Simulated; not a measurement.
# BiS2Tl, PBE0 with spin-orbit coupling: a self-consistent calculation at fixed positions

Program: an electronic-structure code (development build), plane waves with its own PAW datasets. The cell is a known structure type with other elements put in, then strained and with its atoms displaced. It was generated, and needn't be a real material.

## Input

Lengths are in Å, energies in eV and positions fractional. Keys for the starting density, mixing and convergence are left out.

```yaml
crystal:
  lattice:
    - [1.083974, -3.819454, 0.034045]
    - [1.056076, -1.7274, -3.486046]
    - [7.350628, 0.100018, 0.11971]
  atoms:
    - { symbol: Bi, position: [0.488173, 0.504561, 0.517722] }
    - { symbol: S, position: [0.750501, 0.724732, 0.740013] }
    - { symbol: S, position: [0.24226, 0.274781, 0.257436] }
    - { symbol: Tl, position: [0.974885, 0.990006, 0.008219] }
kpoints:
  mp_grid: { grid: [3, 3, 2], shift: [0, 0, 0] }
magnetization:
  noncollinear: true
  spin_orbit: true
scf:
  occupations: { method: fermi_dirac }
hamiltonian:
  pseudopotentials: { kind: paw_fr }
  xc: pbe0
basis:
  ecutwfc: 420
```

## Result

The hybrid ran on the mesh above. Its free energy and density were then corrected to a 5×5×3 mesh, by adding the change that a PBE run showed between the two meshes.

- Free energy: -25669.4641 eV per cell, -6417.3660 eV per atom (its zero depends on the PAW datasets)
- Valence electrons: 40
- k-points at the start of the run: 10
- Spin: spinor wavefunctions, with every site's spin moment under 0.01 μB

Electrons near each atom are the smooth valence density's integral over a sphere (radii in Å: Bi 1.40, S 1.32, Tl 1.40). The spheres may overlap, only waves up to 11 Å⁻¹ are summed, and the values aren't ionic charges.

| Atom | Electrons |
|---|---|
| Bi 1 | 12.67 |
| S 2 | 5.29 |
| S 3 | 5.23 |
| Tl 4 | 11.23 |

Long-wave Fourier components of the smooth valence density, as its integral over the cell times exp(-iG·r), in electrons:

| h k l | d, Å | Re | Im |
|---|---|---|---|
| 0 0 1 | 7.030 | -2.13 | 0.81 |
| 0 0 2 | 3.515 | 10.2 | -2.92 |
| 0 1 0 | 3.510 | -2.11 | 0.74 |
| 1 0 0 | 3.441 | -0.94 | 0.57 |
| 1 1 1 | 3.381 | 0.07 | 1.90 |
| 0 1 1 | 3.331 | 10.2 | -1.17 |
| 1 0 1 | 3.321 | 10.1 | 0.30 |
| 1 1 0 | 3.287 | 9.96 | 1.89 |
| 0 1 -1 | 2.979 | 19.8 | 1.38 |
| 1 0 -1 | 2.902 | 19.0 | 2.83 |
| 1 1 2 | 2.853 | 18.5 | -0.31 |
| 1 0 2 | 2.698 | -0.38 | 1.39 |
| 1 1 -1 | 2.691 | -1.26 | 0.54 |
| 0 1 2 | 2.677 | 0.51 | 1.51 |

This state isn't known to be the ground state.
